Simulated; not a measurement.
# N8P4Li4, a composed functional: a self-consistent calculation at fixed positions

Program: an electronic-structure code (development build), plane waves with its own PAW datasets. The cell is a slab in vacuum. It was generated, and needn't be a real material.

## Input

Lengths are in Å, energies in eV and positions fractional. Keys for the starting density, mixing and convergence are left out.

```yaml
crystal:
  lattice:
    - [8.093597, 0.0, 0.0]
    - [1.244881, -4.379048, 0.0]
    - [0.0, 0.0, 20.97631468]
  atoms:
    - { symbol: "N", position: [0.663068, 0.573921, 0.47340069] }
    - { symbol: "N", position: [0.105959, 0.875908, 0.57785331] }
    - { symbol: "N", position: [0.335637, 0.809152, 0.43398131] }
    - { symbol: "N", position: [0.772628, 0.104776, 0.5385204] }
    - { symbol: "N", position: [0.004746, 0.878809, 0.41777846] }
    - { symbol: "N", position: [0.467816, 0.16516, 0.49504034] }
    - { symbol: "N", position: [0.081433, 0.270651, 0.47993613] }
    - { symbol: "N", position: [0.53114, 0.565488, 0.59478106] }
    - { symbol: P, position: [0.154693, 0.099998, 0.42096008] }
    - { symbol: P, position: [0.603306, 0.35614, 0.52305298] }
    - { symbol: P, position: [0.5139, 0.885975, 0.45598942] }
    - { symbol: P, position: [0.961822, 0.144248, 0.55487665] }
    - { symbol: Li, position: [0.876632, 0.723617, 0.4881808] }
    - { symbol: Li, position: [0.365871, 0.925833, 0.57060876] }
    - { symbol: Li, position: [0.769368, 0.287702, 0.40521894] }
    - { symbol: Li, position: [0.224146, 0.539937, 0.50104638] }
kpoints:
  mp_grid: { grid: [3, 4, 1], shift: [0.0, 0.5, 0.0] }
magnetization:
  spin_polarized: false
scf:
  occupations: { method: fermi_dirac, width: 0.0666 }
  lower_state_search: "off"
hamiltonian:
  pseudopotentials: { kind: paw }
  xc: { exchange: { slater: 0.19, pbe: 0.81 }, correlation: pbe }
efield:
  axis: 3
  dipole_correction: true
  amplitude: 0.174
basis:
  ecutwfc: 420
```

## Result

- Free energy: -6845.4954 eV per cell, -427.8435 eV per atom (its zero depends on the PAW datasets)
- Energy extrapolated to zero smearing: -6845.4154 eV per cell
- Valence electrons: 72
- k-points at the start of the run: 6
- Spin: not polarised

Electrons near each atom are the smooth valence density's integral over a sphere (radii in Å: N 1.02, P 1.39, Li 1.40). The spheres may overlap, only waves up to 11 Å⁻¹ are summed, and the values aren't ionic charges.

| Atom | Electrons |
|---|---|
| N 1 | 5.37 |
| N 2 | 4.96 |
| N 3 | 5.15 |
| N 4 | 5.37 |
| N 5 | 4.66 |
| N 6 | 5.43 |
| N 7 | 5.17 |
| N 8 | 4.61 |
| P 9 | 6.70 |
| P 10 | 7.61 |
| P 11 | 7.41 |
| P 12 | 6.39 |
| Li 13 | 3.33 |
| Li 14 | 3.13 |
| Li 15 | 2.75 |
| Li 16 | 3.09 |

Long-wave Fourier components of the smooth valence density, as its integral over the cell times exp(-iG·r), in electrons:

| h k l | d, Å | Re | Im |
|---|---|---|---|
| 0 0 1 | 20.976 | -66.3 | -1.58 |
| 0 0 2 | 10.488 | 51.3 | 2.86 |
| 1 0 0 | 7.785 | -0.94 | -0.63 |
| 1 0 1 | 7.299 | -0.31 | -2.19 |
| 1 0 -1 | 7.299 | 2.75 | 2.48 |
| 0 0 3 | 6.992 | -31.6 | -3.68 |
| 1 0 2 | 6.251 | 0.82 | 4.52 |
| 1 0 -2 | 6.251 | -4.73 | -2.28 |
| 0 0 4 | 5.244 | 12.9 | 4.09 |
| 1 0 3 | 5.202 | -0.72 | -5.32 |
| 1 0 -3 | 5.202 | 6.46 | -0.11 |
| 0 1 0 | 4.379 | 8.31 | 0.68 |
| 1 1 0 | 4.360 | 14.0 | -8.81 |
| 1 0 4 | 4.349 | 0.35 | 4.42 |

This state isn't known to be the ground state.
